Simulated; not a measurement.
# Ca4C6Li2H2, PBE: a self-consistent calculation at fixed positions

Program: an electronic-structure code (development build), plane waves with its own PAW datasets. The cell is strained, with displaced atoms. It was generated, and needn't be a real material.

## Input

Lengths are in Å, energies in eV and positions fractional. Keys for the starting density, mixing and convergence are left out.

```yaml
crystal:
  lattice:
    - [6.865948, -0.040517, 0.00873]
    - [-0.040517, 7.218721, 0.169653]
    - [0.0048, 0.09328, 3.851309]
  atoms:
    - { symbol: Ca, position: [0.183289, 0.681996, 0.500449] }
    - { symbol: Ca, position: [0.311136, 0.174736, 0.495909] }
    - { symbol: Ca, position: [0.825062, 0.320387, 0.487818] }
    - { symbol: Ca, position: [0.679137, 0.817808, 0.493424] }
    - { symbol: C, position: [0.633308, 0.138288, 0.984708] }
    - { symbol: C, position: [0.863255, 0.637255, 0.012207] }
    - { symbol: C, position: [0.367184, 0.867397, 0.995777] }
    - { symbol: C, position: [0.136881, 0.363185, 0.005366] }
    - { symbol: C, position: [0.001404, 0.502358, 0.998088] }
    - { symbol: C, position: [0.500375, 0.004096, 0.006081] }
    - { symbol: Li, position: [0.006912, 0.002016, 0.014154] }
    - { symbol: Li, position: [0.496119, 0.498983, 0.020408] }
    - { symbol: H, position: [0.001175, 0.002855, 0.506387] }
    - { symbol: H, position: [0.499747, 0.502607, 0.492911] }
kpoints:
  mp_grid: { grid: [3, 3, 5], shift: [0.0, 0.5, 0.5] }
magnetization:
  spin_polarized: false
scf:
  occupations: { method: fermi_dirac }
  lower_state_search: "off"
hamiltonian:
  pseudopotentials: { kind: paw }
  xc: pbe
basis:
  ecutwfc: 420
```

## Result

- Free energy: -9217.2985 eV per cell, -658.3785 eV per atom (its zero depends on the PAW datasets)
- Energy extrapolated to zero smearing: -9217.2984 eV per cell
- Valence electrons: 72
- k-points at the start of the run: 23
- Spin: not polarised

Electrons near each atom are the smooth valence density's integral over a sphere (radii in Å: Ca 1.40, C 1.06, Li 1.40, H 0.66). The spheres may overlap, only waves up to 11 Å⁻¹ are summed, and the values aren't ionic charges.

| Atom | Electrons |
|---|---|
| Ca 1 | 8.48 |
| Ca 2 | 8.48 |
| Ca 3 | 8.48 |
| Ca 4 | 8.47 |
| C 5 | 4.10 |
| C 6 | 4.00 |
| C 7 | 4.08 |
| C 8 | 4.00 |
| C 9 | 4.52 |
| C 10 | 4.68 |
| Li 11 | 2.70 |
| Li 12 | 2.70 |
| H 13 | 0.65 |
| H 14 | 0.64 |

Long-wave Fourier components of the smooth valence density, as its integral over the cell times exp(-iG·r), in electrons:

| h k l | d, Å | Re | Im |
|---|---|---|---|
| 0 1 0 | 7.212 | 0.28 | 0.06 |
| 1 0 0 | 6.866 | 0.34 | -0.62 |
| 1 -1 0 | 5.002 | -11.1 | 0.15 |
| 1 1 0 | 4.944 | -11.4 | -1.11 |
| 0 0 1 | 3.848 | -6.61 | -1.46 |
| 0 2 0 | 3.606 | -7.06 | -0.52 |
| 0 1 1 | 3.464 | -0.22 | 0.18 |
| 2 0 0 | 3.433 | -7.05 | -0.24 |
| 1 0 1 | 3.361 | 0.02 | -0.03 |
| 1 0 -1 | 3.353 | -0.89 | 0.35 |
| 0 1 -1 | 3.330 | 0.01 | -0.76 |
| 1 -2 0 | 3.208 | 8.41 | -0.51 |
| 1 2 0 | 3.177 | -9.10 | -0.31 |
| 2 -1 0 | 3.114 | -8.38 | -0.32 |

This state isn't known to be the ground state.
